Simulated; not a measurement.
# LaPb4OYb3, PBE: a self-consistent calculation at fixed positions

Program: an electronic-structure code (development build), plane waves with its own PAW datasets. The cell is a stack of two films. It was generated, and needn't be a real material.

## Input

Lengths are in Å, energies in eV and positions fractional. Keys for the starting density, mixing and convergence are left out.

```yaml
crystal:
  lattice:
    - [4.981426, 0.008625, 0.010213]
    - [0.008625, 4.98566, 0.012106]
    - [0.022165, 0.026273, 10.793561]
  atoms:
    - { symbol: La, position: [0.10188, 0.068244, 0.107336] }
    - { symbol: Pb, position: [0.107194, 0.550774, 0.341441] }
    - { symbol: Pb, position: [0.582037, 0.054304, 0.359562] }
    - { symbol: Pb, position: [0.559273, 0.544942, 0.106734] }
    - { symbol: Pb, position: [0.245786, 0.38676, 0.626016] }
    - { symbol: O, position: [0.750968, 0.890428, 0.830561] }
    - { symbol: Yb, position: [0.762401, 0.893686, 0.615886] }
    - { symbol: Yb, position: [0.257932, 0.856158, 0.841773] }
    - { symbol: Yb, position: [0.727654, 0.400023, 0.823801] }
kpoints:
  mp_grid: { grid: [4, 4, 2], shift: [0.0, 0.5, 0.5] }
magnetization:
  spin_polarized: false
scf:
  occupations: { method: fermi_dirac }
  lower_state_search: "off"
hamiltonian:
  pseudopotentials: { kind: paw }
  xc: pbe
basis:
  ecutwfc: 420
```

## Result

- Free energy: -95832.2012 eV per cell, -10648.0224 eV per atom (its zero depends on the PAW datasets)
- Energy extrapolated to zero smearing: -95832.0135 eV per cell
- Valence electrons: 145
- k-points at the start of the run: 16
- Spin: not polarised

Electrons near each atom are the smooth valence density's integral over a sphere (radii in Å: La 1.40, Pb 1.40, O 0.95, Yb 1.40). The spheres may overlap, only waves up to 11 Å⁻¹ are summed, and the values aren't ionic charges.

| Atom | Electrons |
|---|---|
| La 1 | 8.20 |
| Pb 2 | 11.97 |
| Pb 3 | 11.99 |
| Pb 4 | 12.06 |
| Pb 5 | 12.11 |
| O 6 | 5.60 |
| Yb 7 | 22.06 |
| Yb 8 | 22.07 |
| Yb 9 | 22.06 |

Long-wave Fourier components of the smooth valence density, as its integral over the cell times exp(-iG·r), in electrons:

| h k l | d, Å | Re | Im |
|---|---|---|---|
| 0 0 1 | 10.793 | 1.83 | 34.1 |
| 0 0 2 | 5.397 | -24.2 | 11.2 |
| 0 1 0 | 4.986 | 4.05 | 12.7 |
| 1 0 0 | 4.981 | -7.32 | 12.8 |
| 0 1 1 | 4.535 | -17.3 | 8.42 |
| 1 0 1 | 4.530 | -18.1 | -5.98 |
| 0 1 -1 | 4.518 | 0.30 | -6.23 |
| 1 0 -1 | 4.516 | 7.73 | -7.48 |
| 0 1 2 | 3.671 | 3.67 | -1.52 |
| 1 0 2 | 3.668 | 7.50 | -4.11 |
| 0 1 -2 | 3.653 | 6.10 | 1.13 |
| 1 0 -2 | 3.653 | -8.21 | -0.73 |
| 0 0 3 | 3.598 | -13.2 | 1.97 |
| 1 1 0 | 3.530 | 5.84 | 4.62 |

This state isn't known to be the ground state.
